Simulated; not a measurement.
# Nb4Se8Ga, PBE: a self-consistent calculation at fixed positions

Program: an electronic-structure code (development build), plane waves with its own PAW datasets. The cell is strained, with displaced atoms. It was generated, and needn't be a real material.

## Input

Lengths are in Å, energies in eV and positions fractional. Keys for the starting density, mixing and convergence are left out.

```yaml
crystal:
  lattice:
    - [-0.007053, 5.279147, 5.312808]
    - [5.314988, -0.024544, 5.330298]
    - [5.311191, 5.292841, -0.020748]
  atoms:
    - { symbol: Nb, position: [0.405135, 0.386554, 0.400047] }
    - { symbol: Nb, position: [0.819475, 0.419856, 0.395602] }
    - { symbol: Nb, position: [0.372897, 0.417183, 0.812105] }
    - { symbol: Nb, position: [0.386224, 0.819696, 0.415378] }
    - { symbol: Se, position: [0.61156, 0.644, 0.648962] }
    - { symbol: Se, position: [0.096081, 0.613439, 0.638139] }
    - { symbol: Se, position: [0.623203, 0.625706, 0.086414] }
    - { symbol: Se, position: [0.620415, 0.097758, 0.651822] }
    - { symbol: Se, position: [0.111904, 0.131253, 0.154818] }
    - { symbol: Se, position: [0.583977, 0.144923, 0.125182] }
    - { symbol: Se, position: [0.169056, 0.115463, 0.575114] }
    - { symbol: Se, position: [0.150272, 0.59368, 0.120951] }
    - { symbol: Ga, position: [0.997756, 0.023097, 0.000808] }
kpoints:
  mp_grid: { grid: [3, 3, 3], shift: [0.5, 0.0, 0.0] }
magnetization:
  spin_polarized: false
scf:
  occupations: { method: fermi_dirac }
  lower_state_search: "off"
hamiltonian:
  pseudopotentials: { kind: paw }
  xc: pbe
basis:
  ecutwfc: 420
```

## Result

- Free energy: -65754.0719 eV per cell, -5058.0055 eV per atom (its zero depends on the PAW datasets)
- Energy extrapolated to zero smearing: -65753.9488 eV per cell
- Valence electrons: 193
- k-points at the start of the run: 14
- Spin: not polarised

Electrons near each atom are the smooth valence density's integral over a sphere (radii in Å: Nb 1.40, Se 1.40, Ga 1.40). The spheres may overlap, only waves up to 11 Å⁻¹ are summed, and the values aren't ionic charges.

| Atom | Electrons |
|---|---|
| Nb 1 | 11.32 |
| Nb 2 | 11.12 |
| Nb 3 | 11.39 |
| Nb 4 | 11.34 |
| Se 5 | 15.24 |
| Se 6 | 15.21 |
| Se 7 | 15.03 |
| Se 8 | 15.08 |
| Se 9 | 15.10 |
| Se 10 | 15.04 |
| Se 11 | 15.15 |
| Se 12 | 15.09 |
| Ga 13 | 11.96 |

Long-wave Fourier components of the smooth valence density, as its integral over the cell times exp(-iG·r), in electrons:

| h k l | d, Å | Re | Im |
|---|---|---|---|
| 0 1 0 | 6.155 | -11.8 | -10.3 |
| 0 0 1 | 6.150 | -8.99 | -7.05 |
| 1 0 0 | 6.129 | -14.5 | -16.1 |
| 1 1 1 | 6.118 | -6.15 | 8.58 |
| 1 1 0 | 5.332 | 8.52 | -2.18 |
| 0 1 1 | 5.317 | -0.31 | -3.46 |
| 1 0 1 | 5.298 | 9.30 | -0.55 |
| 0 1 -1 | 3.772 | 14.2 | 0.91 |
| 1 0 -1 | 3.766 | 13.4 | 10.4 |
| 1 2 1 | 3.764 | 11.1 | 2.57 |
| 1 -1 0 | 3.757 | 12.6 | 1.59 |
| 1 1 2 | 3.749 | 15.4 | -5.21 |
| 2 1 1 | 3.745 | 12.6 | -4.34 |
| 1 2 0 | 3.219 | 18.8 | -12.6 |

This state isn't known to be the ground state.
